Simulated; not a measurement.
# Os2CeGe2, a composed functional: a self-consistent calculation at fixed positions

Program: an electronic-structure code (development build), plane waves with its own PAW datasets. The cell is a known structure type with other elements put in, then strained and with its atoms displaced. It was generated, and needn't be a real material.

## Input

Lengths are in Å, energies in eV and positions fractional. Keys for the starting density, mixing and convergence are left out.

```yaml
crystal:
  lattice:
    - [-0.006692, 4.183283, 0.014637]
    - [4.273755, -0.006692, -0.014883]
    - [2.151026, 2.07109, -4.920841]
  atoms:
    - { symbol: Os, position: [0.665372, 0.211457, 0.568422] }
    - { symbol: Os, position: [0.294918, 0.689551, 0.4795] }
    - { symbol: Ce, position: [0.977178, 0.940866, 0.077308] }
    - { symbol: Ge, position: [0.401903, 0.368542, 0.241553] }
    - { symbol: Ge, position: [0.640936, 0.603919, 0.730723] }
kpoints:
  mp_grid: { grid: [5, 5, 4], shift: [0.5, 0.5, 0.0] }
magnetization:
  spin_polarized: false
scf:
  occupations: { method: fermi_dirac, width: 0.0332 }
  lower_state_search: "off"
hamiltonian:
  pseudopotentials: { kind: paw }
  xc: { exchange: { rpbe: 0.88, pbe: 0.12 }, correlation: pbe }
basis:
  ecutwfc: 420
```

## Result

- Free energy: -37975.6514 eV per cell, -7595.1303 eV per atom (its zero depends on the PAW datasets)
- Energy extrapolated to zero smearing: -37975.6407 eV per cell
- Valence electrons: 72
- k-points at the start of the run: 51
- Spin: not polarised

Electrons near each atom are the smooth valence density's integral over a sphere (radii in Å: Os 1.40, Ce 1.40, Ge 1.40). The spheres may overlap, only waves up to 11 Å⁻¹ are summed, and the values aren't ionic charges.

| Atom | Electrons |
|---|---|
| Os 1 | 15.23 |
| Os 2 | 15.32 |
| Ce 3 | 9.45 |
| Ge 4 | 13.72 |
| Ge 5 | 14.01 |

Long-wave Fourier components of the smooth valence density, as its integral over the cell times exp(-iG·r), in electrons:

| h k l | d, Å | Re | Im |
|---|---|---|---|
| 0 0 1 | 4.920 | -18.0 | -0.19 |
| 0 1 1 | 3.930 | 0.29 | -1.98 |
| 0 1 0 | 3.910 | -11.5 | 0.52 |
| 1 0 0 | 3.860 | -18.4 | 1.98 |
| 1 0 1 | 3.840 | -5.42 | -1.58 |
| 1 -1 0 | 2.994 | 7.39 | -2.27 |
| 1 1 1 | 2.985 | 6.24 | -4.23 |
| 0 1 2 | 2.611 | 7.10 | 1.51 |
| 0 1 -1 | 2.593 | 11.7 | 1.14 |
| 1 0 -1 | 2.590 | 24.3 | 1.88 |
| 1 0 2 | 2.573 | 18.1 | -2.29 |
| 1 -1 -1 | 2.569 | 13.4 | 0.65 |
| 1 1 0 | 2.552 | 17.1 | 7.51 |
| 1 1 2 | 2.552 | 14.9 | 0.23 |

This state isn't known to be the ground state.
